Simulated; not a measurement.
# NaBPd3, a composed functional: a self-consistent calculation at fixed positions

Program: an electronic-structure code (development build), plane waves with its own PAW datasets. The cell is a known structure type with other elements put in, at an estimated volume. It was generated, and needn't be a real material.

## Input

Lengths are in Å, energies in eV and positions fractional. Keys for the starting density, mixing and convergence are left out.

```yaml
crystal:
  lattice:
    - [4.107433, 0.0, 0.0]
    - [0.0, 4.107433, 0.0]
    - [0.0, 0.0, 4.107433]
  atoms:
    - { symbol: Na, position: [0.0, 0.0, 0.0] }
    - { symbol: B, position: [0.5, 0.5, 0.5] }
    - { symbol: Pd, position: [0.0, 0.5, 0.5] }
    - { symbol: Pd, position: [0.5, 0.0, 0.5] }
    - { symbol: Pd, position: [0.5, 0.5, 0.0] }
kpoints:
  mp_grid: { grid: [3, 3, 3], shift: [0, 0, 0] }
magnetization:
  spin_polarized: false
scf:
  occupations: { method: gaussian, width: 0.0715 }
hamiltonian:
  pseudopotentials: { kind: paw }
  xc: { exchange: pbesol, correlation: pbesol, exx: { coeff: 0.102 } }
basis:
  ecutwfc: 420
```

## Result

The hybrid ran on the mesh above. Its free energy and density were then corrected to a 5×5×5 mesh, by adding the change that a PBEsol run showed between the two meshes.

- Free energy: -22376.8930 eV per cell, -4475.3786 eV per atom (its zero depends on the PAW datasets)
- Valence electrons: 66
- k-points at the start of the run: 4
- Spin: not polarised

Electrons near each atom are the smooth valence density's integral over a sphere (radii in Å: Na 1.40, B 1.15, Pd 1.40). The spheres may overlap, only waves up to 11 Å⁻¹ are summed, and the values aren't ionic charges.

| Atom | Electrons |
|---|---|
| Na 1 | 8.57 |
| B 2 | 3.48 |
| Pd 3 | 17.55 |
| Pd 4 | 17.55 |
| Pd 5 | 17.55 |

Long-wave Fourier components of the smooth valence density, as its integral over the cell times exp(-iG·r), in electrons:

| h k l | d, Å | Re | Im |
|---|---|---|---|
| 0 0 1 | 4.107 | -8.55 | 0.00 |
| 0 1 0 | 4.107 | -8.55 | 0.00 |
| 1 0 0 | 4.107 | -8.55 | 0.00 |
| 0 1 1 | 2.904 | -3.52 | 0.00 |
| 0 1 -1 | 2.904 | -3.52 | 0.00 |
| 1 0 1 | 2.904 | -3.52 | 0.00 |
| 1 0 -1 | 2.904 | -3.52 | 0.00 |
| 1 1 0 | 2.904 | -3.52 | 0.00 |
| 1 -1 0 | 2.904 | -3.52 | 0.00 |
| 1 1 1 | 2.371 | 32.9 | 0.00 |
| 1 1 -1 | 2.371 | 32.9 | 0.00 |
| 1 -1 1 | 2.371 | 32.9 | 0.00 |
| 1 -1 -1 | 2.371 | 32.9 | 0.00 |
| 0 0 2 | 2.054 | 29.0 | 0.00 |

This state isn't known to be the ground state.
